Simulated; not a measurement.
# Ti5Se8Tl, a composed functional: a self-consistent calculation at fixed positions

Program: an electronic-structure code (development build), plane waves with its own PAW datasets. The cell is strained, with displaced atoms. It was generated, and needn't be a real material.

## Input

Lengths are in Å, energies in eV and positions fractional. Keys for the starting density, mixing and convergence are left out.

```yaml
crystal:
  lattice:
    - [-0.041245, 3.556696, -0.017047]
    - [9.483233, -1.886387, 0.052229]
    - [2.200007, 0.016424, -8.76316]
  atoms:
    - { symbol: Ti, position: [0.140331, 0.299303, 0.511694] }
    - { symbol: Ti, position: [0.826333, 0.689787, 0.492849] }
    - { symbol: Ti, position: [0.798714, 0.593923, 0.847108] }
    - { symbol: Ti, position: [0.203254, 0.415612, 0.154352] }
    - { symbol: Se, position: [0.665329, 0.320889, 0.994117] }
    - { symbol: Se, position: [0.338383, 0.668668, 0.991344] }
    - { symbol: Se, position: [0.895529, 0.850795, 0.672902] }
    - { symbol: Se, position: [0.095563, 0.156582, 0.319089] }
    - { symbol: Ti, position: [0.566007, 0.003758, 0.499242] }
    - { symbol: Se, position: [0.258309, 0.520867, 0.654346] }
    - { symbol: Se, position: [0.726783, 0.48195, 0.341263] }
    - { symbol: Se, position: [0.598204, 0.170495, 0.692272] }
    - { symbol: Se, position: [0.39062, 0.833093, 0.307962] }
    - { symbol: Tl, position: [0.000389, 0.002462, 0.994806] }
kpoints:
  mp_grid: { grid: [5, 2, 2], shift: [0.5, 0.5, 0.5] }
magnetization:
  spin_polarized: false
scf:
  occupations: { method: fermi_dirac }
  lower_state_search: "off"
hamiltonian:
  pseudopotentials: { kind: paw }
  xc:
    exchange: { pbe: { weight: 1.0, kappa: 0.612, mu: 0.1521 } }
    correlation: pbe
basis:
  ecutwfc: 420
```

## Result

- Free energy: -67184.0744 eV per cell, -4798.8625 eV per atom (its zero depends on the PAW datasets)
- Energy extrapolated to zero smearing: -67183.9046 eV per cell
- Valence electrons: 201
- k-points at the start of the run: 10
- Spin: not polarised

Electrons near each atom are the smooth valence density's integral over a sphere (radii in Å: Ti 1.40, Se 1.40, Tl 1.40). The spheres may overlap, only waves up to 11 Å⁻¹ are summed, and the values aren't ionic charges.

| Atom | Electrons |
|---|---|
| Ti 1 | 11.00 |
| Ti 2 | 11.00 |
| Ti 3 | 11.08 |
| Ti 4 | 11.00 |
| Se 5 | 15.04 |
| Se 6 | 15.21 |
| Se 7 | 15.21 |
| Se 8 | 15.18 |
| Ti 9 | 10.99 |
| Se 10 | 15.16 |
| Se 11 | 15.15 |
| Se 12 | 15.10 |
| Se 13 | 15.04 |
| Tl 14 | 11.09 |

Long-wave Fourier components of the smooth valence density, as the integral over the cell of the density times exp(-iG·r), in electrons:

| h k l | d, Å | Re | Im |
|---|---|---|---|
| 0 1 0 | 9.186 | -15.3 | -0.91 |
| 0 0 1 | 8.773 | -19.6 | 1.41 |
| 0 1 1 | 7.272 | -21.6 | -0.08 |
| 0 1 -1 | 5.700 | -3.76 | -0.53 |
| 0 2 0 | 4.593 | -0.06 | -2.95 |
| 0 2 1 | 4.540 | 16.1 | -1.87 |
| 0 1 2 | 4.387 | -9.64 | -0.37 |
| 0 0 2 | 4.386 | 10.7 | 1.59 |
| 0 2 -1 | 3.720 | -17.8 | 0.36 |
| 0 2 2 | 3.636 | 7.28 | -3.38 |
| 0 1 -2 | 3.635 | 2.71 | 0.67 |
| 1 -1 0 | 3.507 | 1.97 | 4.72 |
| 1 0 0 | 3.475 | -0.16 | 4.12 |
| 1 -1 -1 | 3.298 | -13.6 | -2.83 |

This state isn't known to be the ground state.
